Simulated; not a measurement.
# Rb2MoNaTl6, a composed functional: a self-consistent calculation at fixed positions

Program: an electronic-structure code (development build), plane waves with its own PAW datasets. The cell is a known structure type with other elements put in, then strained and with its atoms displaced. It was generated, and needn't be a real material.

## Input

Lengths are in Å, energies in eV and positions fractional. Keys for the starting density, mixing and convergence are left out.

```yaml
crystal:
  lattice:
    - [0.016404, 4.941747, 4.943692]
    - [4.971206, 0.02756, 4.932535]
    - [4.998283, 4.957667, 0.000484]
  atoms:
    - { symbol: Rb, position: [0.253913, 0.247549, 0.251894] }
    - { symbol: Rb, position: [0.744419, 0.751009, 0.756727] }
    - { symbol: Mo, position: [0.996268, 0.99642, 0.000808] }
    - { symbol: Na, position: [0.494904, 0.504637, 0.50104] }
    - { symbol: Tl, position: [0.766291, 0.233249, 0.235726] }
    - { symbol: Tl, position: [0.236448, 0.760222, 0.239889] }
    - { symbol: Tl, position: [0.241063, 0.767852, 0.761124] }
    - { symbol: Tl, position: [0.765023, 0.236716, 0.766415] }
    - { symbol: Tl, position: [0.234125, 0.235608, 0.767769] }
    - { symbol: Tl, position: [0.762645, 0.768404, 0.231049] }
kpoints:
  mp_grid: { grid: [2, 2, 2], shift: [0, 0, 0] }
magnetization:
  spin_polarized: false
scf:
  occupations: { method: fermi_dirac }
hamiltonian:
  pseudopotentials: { kind: paw }
  xc: { exchange: pbe, correlation: pbe, exx: { coeff: 0.284 } }
basis:
  ecutwfc: 420
```

## Result

The hybrid ran on the mesh above. Its free energy and density were then corrected to a 3×3×3 mesh, by adding the change that a PBE run showed between the two meshes.

- Free energy: -81641.2258 eV per cell, -8164.1226 eV per atom (its zero depends on the PAW datasets)
- Valence electrons: 119
- k-points at the start of the run: 8
- Spin: not polarised

Electrons near each atom are the smooth valence density's integral over a sphere (radii in Å: Rb 1.40, Mo 1.40, Na 1.40, Tl 1.40). The spheres may overlap, only waves up to 11 Å⁻¹ are summed, and the values aren't ionic charges.

| Atom | Electrons |
|---|---|
| Rb 1 | 7.54 |
| Rb 2 | 7.54 |
| Mo 3 | 14.15 |
| Na 4 | 8.97 |
| Tl 5 | 11.60 |
| Tl 6 | 11.59 |
| Tl 7 | 11.61 |
| Tl 8 | 11.65 |
| Tl 9 | 11.59 |
| Tl 10 | 11.66 |

Long-wave Fourier components of the smooth valence density, as its integral over the cell times exp(-iG·r), in electrons:

| h k l | d, Å | Re | Im |
|---|---|---|---|
| 1 1 1 | 5.733 | 9.81 | 0.45 |
| 0 0 1 | 5.732 | 9.82 | -0.03 |
| 1 0 0 | 5.708 | 8.75 | -0.02 |
| 0 1 0 | 5.691 | 9.87 | 0.48 |
| 0 1 1 | 4.976 | 26.8 | -0.30 |
| 1 1 0 | 4.938 | 26.7 | 0.03 |
| 1 0 1 | 4.936 | 26.6 | 1.19 |
| 1 1 2 | 3.520 | 10.5 | 0.55 |
| 1 0 -1 | 3.509 | 10.5 | 1.52 |
| 1 2 1 | 3.501 | 10.7 | 0.64 |
| 2 1 1 | 3.495 | 10.5 | 0.16 |
| 1 -1 0 | 3.489 | 10.5 | 1.35 |
| 0 1 -1 | 3.487 | 10.7 | -0.02 |
| 0 1 2 | 3.005 | 0.32 | 0.30 |

This state isn't known to be the ground state.
